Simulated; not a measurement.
# Ge2Cr4O8, PBE +U: a self-consistent calculation at fixed positions

Program: an electronic-structure code (development build), plane waves with its own PAW datasets. The cell is a known structure type with other elements put in, at an estimated volume. It was generated, and needn't be a real material.

## Input

Lengths are in Å, energies in eV and positions fractional. Keys for the starting density, mixing and convergence are left out.

```yaml
crystal:
  lattice:
    - [3.01207592, 0.0, 0.0]
    - [1.50603846, -4.97099458, 0.0]
    - [0.0, 0.0, -10.18477704]
  atoms:
    - { symbol: Ge, position: [0.1128, 0.7744, 0.75] }
    - { symbol: Ge, position: [0.8872, 0.2256, 0.25] }
    - { symbol: Cr, position: [0.3686, 0.2628, 0.9286] }
    - { symbol: Cr, position: [0.6314, 0.7372, 0.4286] }
    - { symbol: Cr, position: [0.6314, 0.7372, 0.0714] }
    - { symbol: Cr, position: [0.3686, 0.2628, 0.5714] }
    - { symbol: O, position: [0.0, 0.0, 0.0] }
    - { symbol: O, position: [0.0, 0.0, 0.5] }
    - { symbol: O, position: [0.4656, 0.0688, 0.75] }
    - { symbol: O, position: [0.5344, 0.9312, 0.25] }
    - { symbol: O, position: [0.264, 0.472, 0.3891] }
    - { symbol: O, position: [0.736, 0.528, 0.8891] }
    - { symbol: O, position: [0.736, 0.528, 0.6109] }
    - { symbol: O, position: [0.264, 0.472, 0.1109] }
kpoints:
  mp_grid: { grid: [6, 4, 2], shift: [0.0, 0.5, 0.0] }
magnetization:
  spin_polarized: true
scf:
  occupations: { method: fermi_dirac, width: 0.0302 }
hamiltonian:
  pseudopotentials: { kind: paw }
  xc: pbe
  hubbard:
    projectors: all-electron-ortho-atomic
    sites: [{ species: Cr, l: d, u_eff: 5.69 }]
basis:
  ecutwfc: 420
```

## Result

- Free energy: -26629.7379 eV per cell, -1902.1241 eV per atom (its zero depends on the PAW datasets)
- Energy extrapolated to zero smearing: -26629.7379 eV per cell
- Valence electrons: 132
- k-points at the start of the run: 24
- Spin: collinear
- Total spin moment of the cell: about 12.0 μB

Electrons near each atom are the smooth valence density's integral over a sphere (radii in Å: Ge 1.40, Cr 1.40, O 0.95). The spheres may overlap, only waves up to 11 Å⁻¹ are summed, and the values aren't ionic charges. The spin moments are the program's own, from other spheres that don't overlap.

| Atom | Electrons | Spin moment, μB |
|---|---|---|
| Ge 1 | 12.73 | -0.02 |
| Ge 2 | 12.73 | -0.02 |
| Cr 3 | 13.47 | 2.67 |
| Cr 4 | 13.47 | 2.67 |
| Cr 5 | 13.47 | 2.67 |
| Cr 6 | 13.47 | 2.67 |
| O 7 | 5.70 | -0.06 |
| O 8 | 5.70 | -0.06 |
| O 9 | 5.72 | -0.09 |
| O 10 | 5.72 | -0.09 |
| O 11 | 5.68 | -0.16 |
| O 12 | 5.68 | -0.16 |
| O 13 | 5.68 | -0.16 |
| O 14 | 5.68 | -0.16 |

Long-wave Fourier components of the smooth valence density, as its integral over the cell times exp(-iG·r), in electrons:

| h k l | d, Å | Re | Im |
|---|---|---|---|
| 0 0 2 | 5.092 | 9.37 | 0.00 |
| 0 1 0 | 4.971 | -0.94 | 0.00 |
| 0 1 1 | 4.467 | -1.06 | 0.00 |
| 0 1 -1 | 4.467 | 1.06 | 0.00 |
| 0 1 2 | 3.557 | -7.65 | 0.00 |
| 0 1 -2 | 3.557 | -7.65 | 0.00 |
| 1 0 0 | 2.883 | -11.5 | 0.00 |
| 1 1 0 | 2.883 | -11.5 | 0.00 |
| 0 1 3 | 2.804 | 46.3 | 0.00 |
| 0 1 -3 | 2.804 | -46.3 | 0.00 |
| 1 0 1 | 2.774 | 14.1 | 0.00 |
| 1 0 -1 | 2.774 | -14.1 | 0.00 |
| 1 1 1 | 2.774 | -14.1 | 0.00 |
| 1 1 -1 | 2.774 | 14.1 | 0.00 |

This state isn't known to be the ground state.
